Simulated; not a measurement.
# CoC2N2S2, PBE with spin-orbit coupling: a self-consistent calculation at fixed positions

Program: an electronic-structure code (development build), plane waves with its own PAW datasets. The cell matches entry 4330304 of the Crystallography Open Database, at 1.005 times its volume per atom.

## Input

Lengths are in Å, energies in eV and positions fractional. Keys for the starting density, mixing and convergence are left out.

```yaml
crystal:
  lattice:
    - [0.0, 3.73117, 0.0]
    - [5.306669, -1.865585, 0.0]
    - [1.688064, 0.0, -5.940951]
  atoms:
    - { symbol: Co, position: [0.0, 0.0, 0.0], spin: 3, spin_axis: [0.27332, 0.0, -0.96192] }
    - { symbol: C, position: [0.76443, 0.52886, 0.78138] }
    - { symbol: C, position: [0.23557, 0.47114, 0.21862] }
    - { symbol: "N", position: [0.86195, 0.7239, 0.82706] }
    - { symbol: "N", position: [0.13805, 0.2761, 0.17294] }
    - { symbol: S, position: [0.61852, 0.23704, 0.73194] }
    - { symbol: S, position: [0.38148, 0.76296, 0.26806] }
kpoints:
  mp_grid: { grid: [5, 4, 3], shift: [0.0, 0.0, 0.5] }
magnetization:
  noncollinear: true
  spin_orbit: true
scf:
  occupations: { method: fermi_dirac }
hamiltonian:
  pseudopotentials: { kind: paw_fr }
  xc: pbe
basis:
  ecutwfc: 420
```

## Result

- Free energy: -8198.3983 eV per cell, -1171.1998 eV per atom (its zero depends on the PAW datasets)
- Energy extrapolated to zero smearing: -8198.3443 eV per cell
- Valence electrons: 47
- k-points at the start of the run: 31
- Spin: spinor wavefunctions
- Total spin moment of the cell: about (0.5, 0.0, -2.6) μB

Electrons near each atom are the smooth valence density's integral over a sphere (radii in Å: Co 1.39, C 1.06, N 1.02, S 1.32). The spheres may overlap, only waves up to 11 Å⁻¹ are summed, and the values aren't ionic charges. The spin moments are the program's own, under a smooth weight round each atom that overlaps its neighbours', so an atom can show some of a neighbour's spin and they needn't add up to the total.

| Atom | Electrons | Spin moment (x, y, z), μB |
|---|---|---|
| Co 1 | 16.35 | 0.36, -0.02, -2.10 |
| C 2 | 4.92 | 0.01, 0.00, -0.04 |
| C 3 | 4.92 | 0.01, 0.00, -0.04 |
| N 4 | 5.39 | 0.02, 0.00, -0.12 |
| N 5 | 5.39 | 0.02, 0.00, -0.12 |
| S 6 | 5.63 | 0.02, 0.00, -0.11 |
| S 7 | 5.63 | 0.02, 0.00, -0.11 |

Long-wave Fourier components of the smooth valence density, as its integral over the cell times exp(-iG·r), in electrons:

| h k l | d, Å | Re | Im |
|---|---|---|---|
| 0 0 1 | 5.941 | 19.9 | 0.00 |
| 0 1 0 | 5.105 | 8.00 | 0.00 |
| 0 1 1 | 4.532 | 12.4 | 0.00 |
| 1 0 0 | 3.505 | 14.0 | 0.00 |
| 1 -1 0 | 3.505 | 14.0 | 0.00 |
| 0 1 -1 | 3.435 | 12.8 | 0.00 |
| 1 0 1 | 3.151 | 2.38 | 0.00 |
| 1 -1 -1 | 3.151 | 2.38 | 0.00 |
| 0 0 2 | 2.970 | -0.23 | 0.00 |
| 0 1 2 | 2.940 | 9.76 | 0.00 |
| 1 0 -1 | 2.902 | 26.5 | 0.00 |
| 1 -1 1 | 2.902 | 26.5 | 0.00 |
| 0 2 1 | 2.619 | 13.9 | 0.00 |
| 0 2 0 | 2.552 | 5.37 | 0.00 |

This state isn't known to be the ground state.
